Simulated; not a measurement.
# S4Cu2Sc2, PBE +U: a self-consistent calculation at fixed positions

Program: an electronic-structure code (development build), plane waves with its own PAW datasets. The cell is strained, with displaced atoms. It was generated, and needn't be a real material.

## Input

Lengths are in Å, energies in eV and positions fractional. Keys for the starting density, mixing and convergence are left out.

```yaml
crystal:
  lattice:
    - [5.550495, 3.201896, 0.010565]
    - [-1.851007, 3.203355, -0.007989]
    - [0.015153, -0.006319, 6.026394]
  atoms:
    - { symbol: S, position: [0.162608, 0.475751, 0.840879] }
    - { symbol: S, position: [0.673797, 0.998, 0.818609] }
    - { symbol: S, position: [0.339536, 0.968157, 0.246757] }
    - { symbol: S, position: [0.827251, 0.427445, 0.281973] }
    - { symbol: Cu, position: [0.213613, 0.470535, 0.400573] }
    - { symbol: Cu, position: [0.62996, 0.016018, 0.384042] }
    - { symbol: Sc, position: [0.022319, 0.905275, 0.027723] }
    - { symbol: Sc, position: [0.470461, 0.473463, 0.983002] }
kpoints:
  mp_grid: { grid: [3, 5, 3], shift: [0.5, 0.5, 0.5] }
magnetization:
  spin_polarized: false
scf:
  occupations: { method: methfessel_paxton, width: 0.1284 }
  lower_state_search: "off"
hamiltonian:
  pseudopotentials: { kind: paw }
  xc: pbe
  hubbard:
    projectors: all-electron-ortho-atomic
    sites: [{ species: Cu, l: d, u_eff: 6.1 }]
basis:
  ecutwfc: 420
```

## Result

- Free energy: -21136.5940 eV per cell, -2642.0742 eV per atom (its zero depends on the PAW datasets)
- Energy extrapolated to zero smearing: -21136.5940 eV per cell
- Valence electrons: 84
- k-points at the start of the run: 23
- Spin: not polarised

Electrons near each atom are the smooth valence density's integral over a sphere (radii in Å: S 1.32, Cu 1.40, Sc 1.40). The spheres may overlap, only waves up to 11 Å⁻¹ are summed, and the values aren't ionic charges.

| Atom | Electrons |
|---|---|
| S 1 | 5.75 |
| S 2 | 5.44 |
| S 3 | 5.88 |
| S 4 | 5.55 |
| Cu 5 | 18.68 |
| Cu 6 | 19.05 |
| Sc 7 | 9.94 |
| Sc 8 | 10.01 |

Eigenvalues of the Hubbard occupation matrices (for one spin):

- Cu 5 3d: 0.98 0.98 0.99 0.99 0.99
- Cu 6 3d: 0.97 0.98 0.99 0.99 0.99

Long-wave Fourier components of the smooth valence density, as the integral over the cell of the density times exp(-iG·r), in electrons:

| h k l | d, Å | Re | Im |
|---|---|---|---|
| 1 0 0 | 6.408 | -8.09 | -6.90 |
| 0 0 1 | 6.026 | -5.27 | -23.7 |
| 1 0 1 | 4.397 | 3.56 | 3.70 |
| 1 0 -1 | 4.383 | 7.05 | -3.20 |
| 0 1 0 | 3.700 | -0.68 | -2.92 |
| 1 -1 0 | 3.205 | -7.42 | 22.0 |
| 2 0 0 | 3.204 | -7.88 | -21.0 |
| 1 1 0 | 3.203 | -7.39 | 30.1 |
| 0 1 -1 | 3.159 | 2.14 | 8.96 |
| 0 1 1 | 3.147 | -2.29 | 2.93 |
| 0 0 2 | 3.013 | 10.6 | 33.0 |
| 1 -1 1 | 2.836 | 25.1 | -10.8 |
| 2 0 1 | 2.833 | 15.2 | 21.6 |
| 1 1 -1 | 2.831 | 13.3 | -19.3 |

This state isn't known to be the ground state.
